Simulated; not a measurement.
# Ga2Dy2, r2SCAN: a self-consistent calculation at fixed positions

Program: an electronic-structure code (development build), plane waves with its own PAW datasets. The cell is strained, with displaced atoms. It was generated, and needn't be a real material.

## Input

Lengths are in Å, energies in eV and positions fractional. Keys for the starting density, mixing and convergence are left out.

```yaml
crystal:
  lattice:
    - [4.367366, 0.065137, 0.008214]
    - [2.100452, -5.610921, 0.108214]
    - [-0.007769, 0.077059, -4.00717]
  atoms:
    - { symbol: Ga, position: [0.437658, 0.149863, 0.728148] }
    - { symbol: Ga, position: [0.571456, 0.857233, 0.243623] }
    - { symbol: Dy, position: [0.147998, 0.714569, 0.732642] }
    - { symbol: Dy, position: [0.844023, 0.280763, 0.222674] }
kpoints:
  mp_grid: { grid: [5, 3, 5], shift: [0.5, 0.5, 0.0] }
magnetization:
  spin_polarized: false
scf:
  occupations: { method: fermi_dirac }
  lower_state_search: standard
hamiltonian:
  pseudopotentials: { kind: paw }
  xc: r2scan
basis:
  ecutwfc: 500
```

## Result

- Free energy: -28809.9357 eV per cell, -7202.4839 eV per atom (its zero depends on the PAW datasets)
- Energy extrapolated to zero smearing: -28809.6139 eV per cell
- Valence electrons: 66
- k-points at the start of the run: 38
- Spin: not polarised

Electrons near each atom are the smooth valence density's integral over a sphere (radii in Å: Ga 1.40, Dy 1.40). The spheres may overlap, only waves up to 11 Å⁻¹ are summed, and the values aren't ionic charges.

| Atom | Electrons |
|---|---|
| Ga 1 | 12.20 |
| Ga 2 | 12.19 |
| Dy 3 | 17.77 |
| Dy 4 | 17.79 |

Long-wave Fourier components of the smooth valence density, as its integral over the cell times exp(-iG·r), in electrons:

| h k l | d, Å | Re | Im |
|---|---|---|---|
| 0 1 0 | 5.639 | 7.09 | -0.42 |
| 1 0 0 | 4.113 | -1.80 | 1.01 |
| 1 1 0 | 4.031 | 2.04 | 1.76 |
| 0 0 1 | 4.005 | -0.08 | 0.04 |
| 0 1 -1 | 3.325 | 10.0 | -1.51 |
| 0 1 1 | 3.208 | -11.1 | -3.06 |
| 1 -1 0 | 2.892 | -26.6 | -0.21 |
| 1 0 1 | 2.883 | 28.2 | 3.84 |
| 1 1 -1 | 2.867 | 27.5 | -3.14 |
| 1 0 -1 | 2.856 | -25.7 | 2.99 |
| 0 2 0 | 2.819 | -26.9 | -0.43 |
| 1 1 1 | 2.816 | -24.6 | -3.35 |
| 1 2 0 | 2.808 | -23.2 | -0.92 |
| 1 -1 1 | 2.374 | 22.9 | 2.41 |

This state isn't known to be the ground state.
